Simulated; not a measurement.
# O3Sr2Cu, a composed functional: a self-consistent calculation at fixed positions

Program: an electronic-structure code (development build), plane waves with its own PAW datasets. The cell matches entry 1530992 of the Crystallography Open Database, at 1.037 times its volume per atom.

## Input

Lengths are in Å, energies in eV and positions fractional. Keys for the starting density, mixing and convergence are left out.

```yaml
crystal:
  lattice:
    - [0.0, 0.0, 3.546105]
    - [0.0, -3.963859, 0.0]
    - [6.43602, 1.98193, -1.773052]
  atoms:
    - { symbol: O, position: [0.0, 0.0, 0.0] }
    - { symbol: Sr, position: [0.3521, 0.8521, 0.7042] }
    - { symbol: Sr, position: [0.6479, 0.1479, 0.2958] }
    - { symbol: Cu, position: [0.0, 0.5, 0.0], spin: 1.0 }
    - { symbol: O, position: [0.1547, 0.6547, 0.3094] }
    - { symbol: O, position: [0.8453, 0.3453, 0.6906] }
kpoints:
  mp_grid: { grid: [5, 5, 3], shift: [0, 0, 0] }
magnetization:
  spin_polarized: true
scf:
  occupations: { method: fermi_dirac }
hamiltonian:
  pseudopotentials: { kind: paw }
  xc:
    exchange: pbe
    correlation: pbe
    exx: { coeff: 0.471, omega: 0.28 }
basis:
  ecutwfc: 420
```

## Result

- Free energy: -15428.0489 eV per cell, -2571.3415 eV per atom (its zero depends on the PAW datasets)
- Energy extrapolated to zero smearing: -15428.0489 eV per cell
- Valence electrons: 57
- k-points at the start of the run: 38
- Spin: collinear
- Total spin moment of the cell: about 1.0 μB

Electrons near each atom are the smooth valence density's integral over a sphere (radii in Å: O 0.95, Sr 1.40, Cu 1.40). The spheres may overlap, only waves up to 11 Å⁻¹ are summed, and the values aren't ionic charges. The spin moments are the program's own, from other spheres that don't overlap.

| Atom | Electrons | Spin moment, μB |
|---|---|---|
| O 1 | 5.76 | 0.10 |
| Sr 2 | 8.08 | 0.00 |
| Sr 3 | 8.08 | 0.00 |
| Cu 4 | 18.83 | 0.80 |
| O 5 | 5.70 | 0.07 |
| O 6 | 5.70 | 0.07 |

Long-wave Fourier components of the smooth valence density, as its integral over the cell times exp(-iG·r), in electrons:

| h k l | d, Å | Re | Im |
|---|---|---|---|
| 0 0 1 | 6.436 | 14.5 | 0.00 |
| 0 1 0 | 3.788 | -9.27 | 0.00 |
| 0 1 -1 | 3.788 | -9.27 | 0.00 |
| 1 0 0 | 3.419 | 19.4 | 0.00 |
| 1 0 -1 | 3.419 | 19.4 | 0.00 |
| 0 0 2 | 3.218 | 3.91 | 0.00 |
| 0 1 1 | 2.912 | -9.24 | 0.00 |
| 0 1 -2 | 2.912 | -9.24 | 0.00 |
| 1 0 1 | 2.733 | 17.5 | 0.00 |
| 1 0 -2 | 2.733 | 17.5 | 0.00 |
| 1 1 -1 | 2.643 | -25.7 | 0.00 |
| 1 -1 0 | 2.643 | -25.7 | 0.00 |
| 1 1 0 | 2.445 | -4.27 | 0.00 |
| 1 1 -2 | 2.445 | -4.27 | 0.00 |

This state isn't known to be the ground state.
